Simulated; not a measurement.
# Hg4Ni2, PBE: a self-consistent calculation at fixed positions

Program: an electronic-structure code (development build), plane waves with its own PAW datasets. The cell is a known structure type with other elements put in, then strained and with its atoms displaced. It was generated, and needn't be a real material.

## Input

Lengths are in Å, energies in eV and positions fractional. Keys for the starting density, mixing and convergence are left out.

```yaml
crystal:
  lattice:
    - [-0.000292, -0.003378, 5.933228]
    - [3.648822, -3.651899, 2.968515]
    - [3.653104, 3.655888, -2.968875]
  atoms:
    - { symbol: Hg, position: [0.633414, 0.497048, 0.821759] }
    - { symbol: Hg, position: [0.187914, 0.152929, 0.510548] }
    - { symbol: Hg, position: [0.33228, 0.516083, 0.262915] }
    - { symbol: Hg, position: [0.827777, 0.809983, 0.477496] }
    - { symbol: Ni, position: [0.283077, 0.963556, 0.996249] }
    - { symbol: Ni, position: [0.779515, 0.960806, 0.026722] }
kpoints:
  mp_grid: { grid: [4, 4, 4], shift: [0.5, 0.0, 0.0] }
magnetization:
  spin_polarized: false
scf:
  occupations: { method: fermi_dirac }
  lower_state_search: "off"
hamiltonian:
  pseudopotentials: { kind: paw }
  xc: pbe
basis:
  ecutwfc: 420
```

## Result

- Free energy: -66930.1464 eV per cell, -11155.0244 eV per atom (its zero depends on the PAW datasets)
- Energy extrapolated to zero smearing: -66930.0466 eV per cell
- Valence electrons: 116
- k-points at the start of the run: 32
- Spin: not polarised

Electrons near each atom are the smooth valence density's integral over a sphere (radii in Å: Hg 1.40, Ni 1.38). The spheres may overlap, only waves up to 11 Å⁻¹ are summed, and the values aren't ionic charges.

| Atom | Electrons |
|---|---|
| Hg 1 | 18.46 |
| Hg 2 | 18.43 |
| Hg 3 | 18.46 |
| Hg 4 | 18.44 |
| Ni 5 | 17.01 |
| Ni 6 | 17.02 |

Long-wave Fourier components of the smooth valence density, as its integral over the cell times exp(-iG·r), in electrons:

| h k l | d, Å | Re | Im |
|---|---|---|---|
| 0 0 1 | 5.167 | 4.72 | -5.20 |
| 0 1 0 | 5.161 | 13.8 | 10.9 |
| 1 1 -1 | 4.608 | -6.89 | -6.71 |
| 1 0 -1 | 4.605 | 0.73 | 9.99 |
| 1 1 0 | 4.604 | 0.55 | 0.05 |
| 1 0 0 | 4.603 | -5.41 | -2.64 |
| 0 1 -1 | 3.652 | 4.98 | 6.16 |
| 0 1 1 | 3.651 | 14.7 | 4.27 |
| 2 1 -1 | 2.967 | 20.4 | 12.3 |
| 1 1 -2 | 2.864 | -32.7 | -12.7 |
| 1 0 -2 | 2.863 | 25.1 | 10.5 |
| 1 2 -1 | 2.862 | 34.4 | 6.46 |
| 1 1 1 | 2.861 | 38.7 | -2.53 |
| 1 0 1 | 2.861 | -27.1 | 2.90 |

This state isn't known to be the ground state.
